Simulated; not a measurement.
# B2Cu2Lu2, a composed functional: a self-consistent calculation at fixed positions

Program: an electronic-structure code (development build), plane waves with its own PAW datasets. The cell is a known structure type with other elements put in, at an estimated volume. It was generated, and needn't be a real material.

## Input

Lengths are in Å, energies in eV and positions fractional. Keys for the starting density, mixing and convergence are left out.

```yaml
crystal:
  lattice:
    - [1.93562269, 3.35259204, 0.0]
    - [-1.93562269, 3.35259204, 0.0]
    - [0.0, 0.0, 6.59892596]
  atoms:
    - { symbol: B, position: [0.3333, 0.3334, 0.75] }
    - { symbol: B, position: [0.6666, 0.6667, 0.25] }
    - { symbol: Cu, position: [0.3333, 0.3334, 0.25], spin: 1.0 }
    - { symbol: Cu, position: [0.6666, 0.6667, 0.75], spin: -1.0 }
    - { symbol: Lu, position: [0.0, 0.0, 0.0] }
    - { symbol: Lu, position: [0.0, 0.0, 0.5] }
kpoints:
  mp_grid: { grid: [5, 5, 3], shift: [0, 0, 0] }
magnetization:
  spin_polarized: true
scf:
  occupations: { method: gaussian, width: 0.0157 }
hamiltonian:
  pseudopotentials: { kind: paw }
  xc:
    exchange: pbe
    correlation: pbe
    exx: { coeff: 0.346, omega: 0.145 }
basis:
  ecutwfc: 420
```

## Result

- Free energy: -43024.6128 eV per cell, -7170.7688 eV per atom (its zero depends on the PAW datasets)
- Energy extrapolated to zero smearing: -43024.6127 eV per cell
- Valence electrons: 94
- k-points at the start of the run: 26
- Spin: collinear
- Total spin moment of the cell: about -0.2 μB

Electrons near each atom are the smooth valence density's integral over a sphere (radii in Å: B 1.15, Cu 1.40, Lu 1.40). The spheres may overlap, only waves up to 11 Å⁻¹ are summed, and the values aren't ionic charges. The spin moments are the program's own, from other spheres that don't overlap.

| Atom | Electrons | Spin moment, μB |
|---|---|---|
| B 1 | 2.65 | -0.15 |
| B 2 | 2.65 | 0.10 |
| Cu 3 | 19.01 | 0.00 |
| Cu 4 | 19.00 | -0.02 |
| Lu 5 | 22.96 | -0.01 |
| Lu 6 | 22.96 | -0.01 |

Long-wave Fourier components of the smooth valence density, as its integral over the cell times exp(-iG·r), in electrons:

| h k l | d, Å | Re | Im |
|---|---|---|---|
| 0 1 0 | 3.353 | 19.6 | 0.01 |
| 1 0 0 | 3.353 | 19.6 | -0.01 |
| 1 1 0 | 3.353 | 19.6 | 0.00 |
| 0 0 2 | 3.300 | 2.37 | 0.00 |
| 0 1 1 | 2.989 | -22.9 | 0.01 |
| 0 1 -1 | 2.989 | 22.9 | -0.01 |
| 1 0 1 | 2.989 | -22.9 | -0.01 |
| 1 0 -1 | 2.989 | 22.9 | 0.01 |
| 1 1 1 | 2.989 | 22.9 | 0.00 |
| 1 1 -1 | 2.989 | -22.9 | 0.00 |
| 0 1 2 | 2.352 | 42.7 | -0.01 |
| 0 1 -2 | 2.352 | 42.7 | -0.01 |
| 1 0 2 | 2.352 | 42.7 | 0.00 |
| 1 0 -2 | 2.352 | 42.7 | 0.00 |

This state isn't known to be the ground state.
